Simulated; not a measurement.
# Cd6Tb2, PBE: a self-consistent calculation at fixed positions

Program: an electronic-structure code (development build), plane waves with its own PAW datasets. The cell is disordered. It was generated, and needn't be a real material.

## Input

Lengths are in Å, energies in eV and positions fractional. Keys for the starting density, mixing and convergence are left out.

```yaml
crystal:
  lattice:
    - [5.752706, -0.330412, 0.038635]
    - [-0.730418, 5.822229, 0.544454]
    - [-1.086996, 0.529499, 6.408515]
  atoms:
    - { symbol: Cd, position: [0.486011, 0.479841, 0.698451] }
    - { symbol: Cd, position: [0.193347, 0.935069, 0.229079] }
    - { symbol: Cd, position: [0.596294, 0.964856, 0.543106] }
    - { symbol: Cd, position: [0.500318, 0.394071, 0.289498] }
    - { symbol: Cd, position: [0.990672, 0.316619, 0.603493] }
    - { symbol: Cd, position: [0.593894, 0.804486, 0.985735] }
    - { symbol: Tb, position: [0.964912, 0.392833, 0.112337] }
    - { symbol: Tb, position: [0.099974, 0.816099, 0.701146] }
kpoints:
  mp_grid: { grid: [3, 3, 3], shift: [0.5, 0.0, 0.0] }
magnetization:
  spin_polarized: false
scf:
  occupations: { method: fermi_dirac }
  lower_state_search: "off"
hamiltonian:
  pseudopotentials: { kind: paw }
  xc: pbe
basis:
  ecutwfc: 420
```

## Result

- Free energy: -69404.2552 eV per cell, -8675.5319 eV per atom (its zero depends on the PAW datasets)
- Energy extrapolated to zero smearing: -69403.3668 eV per cell
- Valence electrons: 158
- k-points at the start of the run: 14
- Spin: not polarised

Electrons near each atom are the smooth valence density's integral over a sphere (radii in Å: Cd 1.40, Tb 1.40). The spheres may overlap, only waves up to 11 Å⁻¹ are summed, and the values aren't ionic charges.

| Atom | Electrons |
|---|---|
| Cd 1 | 18.76 |
| Cd 2 | 18.75 |
| Cd 3 | 18.86 |
| Cd 4 | 18.81 |
| Cd 5 | 18.83 |
| Cd 6 | 18.74 |
| Tb 7 | 16.84 |
| Tb 8 | 16.90 |

Long-wave Fourier components of the smooth valence density, as its integral over the cell times exp(-iG·r), in electrons:

| h k l | d, Å | Re | Im |
|---|---|---|---|
| 0 0 1 | 6.342 | -14.0 | 4.14 |
| 0 1 0 | 5.716 | -5.28 | 2.95 |
| 1 0 0 | 5.617 | -11.9 | -3.11 |
| 0 1 1 | 4.650 | -18.6 | 13.0 |
| 1 0 -1 | 4.518 | 11.1 | 0.95 |
| 1 -1 0 | 4.353 | -2.41 | 7.42 |
| 1 -1 -1 | 4.054 | 23.7 | 0.03 |
| 1 0 1 | 3.949 | -3.85 | 4.36 |
| 0 1 -1 | 3.932 | 8.04 | 20.2 |
| 1 1 0 | 3.731 | 8.90 | -19.7 |
| 1 -1 1 | 3.255 | -15.8 | 3.58 |
| 1 1 1 | 3.244 | -19.0 | -16.3 |
| 1 1 -1 | 3.188 | -0.36 | -16.5 |
| 0 0 2 | 3.171 | -15.5 | -42.4 |

This state isn't known to be the ground state.
